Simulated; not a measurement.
# O8Cs2S2, a composed functional: a self-consistent calculation at fixed positions

Program: an electronic-structure code (development build), plane waves with its own PAW datasets. The cell is a known structure type with other elements put in, then strained and with its atoms displaced. It was generated, and needn't be a real material.

## Input

Lengths are in Å, energies in eV and positions fractional. Keys for the starting density, mixing and convergence are left out.

```yaml
crystal:
  lattice:
    - [7.171739, 0.140368, 0.024752]
    - [0.102825, 5.296756, 0.029508]
    - [0.018346, 0.029856, 5.362394]
  atoms:
    - { symbol: O, position: [0.999495, 0.669205, 0.433133] }
    - { symbol: O, position: [0.501815, 0.331256, 0.914802] }
    - { symbol: Cs, position: [0.995108, 0.850649, 0.995082] }
    - { symbol: Cs, position: [0.499669, 0.141762, 0.498104] }
    - { symbol: O, position: [0.000852, 0.296079, 0.810476] }
    - { symbol: O, position: [0.507408, 0.7074, 0.309317] }
    - { symbol: S, position: [0.99172, 0.348104, 0.488762] }
    - { symbol: S, position: [0.490435, 0.658909, 0.963202] }
    - { symbol: O, position: [0.698619, 0.811629, 0.830619] }
    - { symbol: O, position: [0.80885, 0.200007, 0.343971] }
    - { symbol: O, position: [0.311947, 0.805124, 0.835045] }
    - { symbol: O, position: [0.196455, 0.194101, 0.344456] }
kpoints:
  mp_grid: { grid: [3, 4, 4], shift: [0.5, 0.0, 0.0] }
magnetization:
  spin_polarized: false
scf:
  occupations: { method: gaussian, width: 0.2154 }
  lower_state_search: "off"
hamiltonian:
  pseudopotentials: { kind: paw }
  xc: { exchange: rpw86, correlation: none }
basis:
  ecutwfc: 420
```

## Result

- Free energy: -17597.2895 eV per cell, -1466.4408 eV per atom (its zero depends on the PAW datasets)
- Energy extrapolated to zero smearing: -17597.2171 eV per cell
- Valence electrons: 78
- k-points at the start of the run: 26
- Spin: not polarised

Electrons near each atom are the smooth valence density's integral over a sphere (radii in Å: O 0.95, Cs 1.40, S 1.32). The spheres may overlap, only waves up to 11 Å⁻¹ are summed, and the values aren't ionic charges.

| Atom | Electrons |
|---|---|
| O 1 | 5.54 |
| O 2 | 5.51 |
| Cs 3 | 6.76 |
| Cs 4 | 6.73 |
| O 5 | 5.52 |
| O 6 | 5.42 |
| S 7 | 6.21 |
| S 8 | 6.21 |
| O 9 | 5.48 |
| O 10 | 5.54 |
| O 11 | 5.66 |
| O 12 | 5.49 |

Long-wave Fourier components of the smooth valence density, as its integral over the cell times exp(-iG·r), in electrons:

| h k l | d, Å | Re | Im |
|---|---|---|---|
| 1 0 0 | 7.168 | 0.01 | 0.56 |
| 0 0 1 | 5.362 | -1.00 | 1.72 |
| 0 1 0 | 5.293 | 1.80 | 0.23 |
| 1 1 0 | 4.340 | -0.60 | -5.43 |
| 1 0 1 | 4.307 | -5.98 | -2.30 |
| 1 0 -1 | 4.280 | -6.12 | 1.73 |
| 1 -1 0 | 4.181 | -0.43 | 5.51 |
| 0 1 1 | 3.788 | -3.79 | 10.3 |
| 0 1 -1 | 3.747 | 3.84 | 10.4 |
| 2 0 0 | 3.584 | 18.3 | 1.05 |
| 1 1 1 | 3.395 | 9.12 | -1.15 |
| 1 1 -1 | 3.352 | 9.85 | 2.03 |
| 1 -1 -1 | 3.305 | 9.31 | 2.21 |
| 1 -1 1 | 3.289 | 8.50 | -1.49 |

This state isn't known to be the ground state.
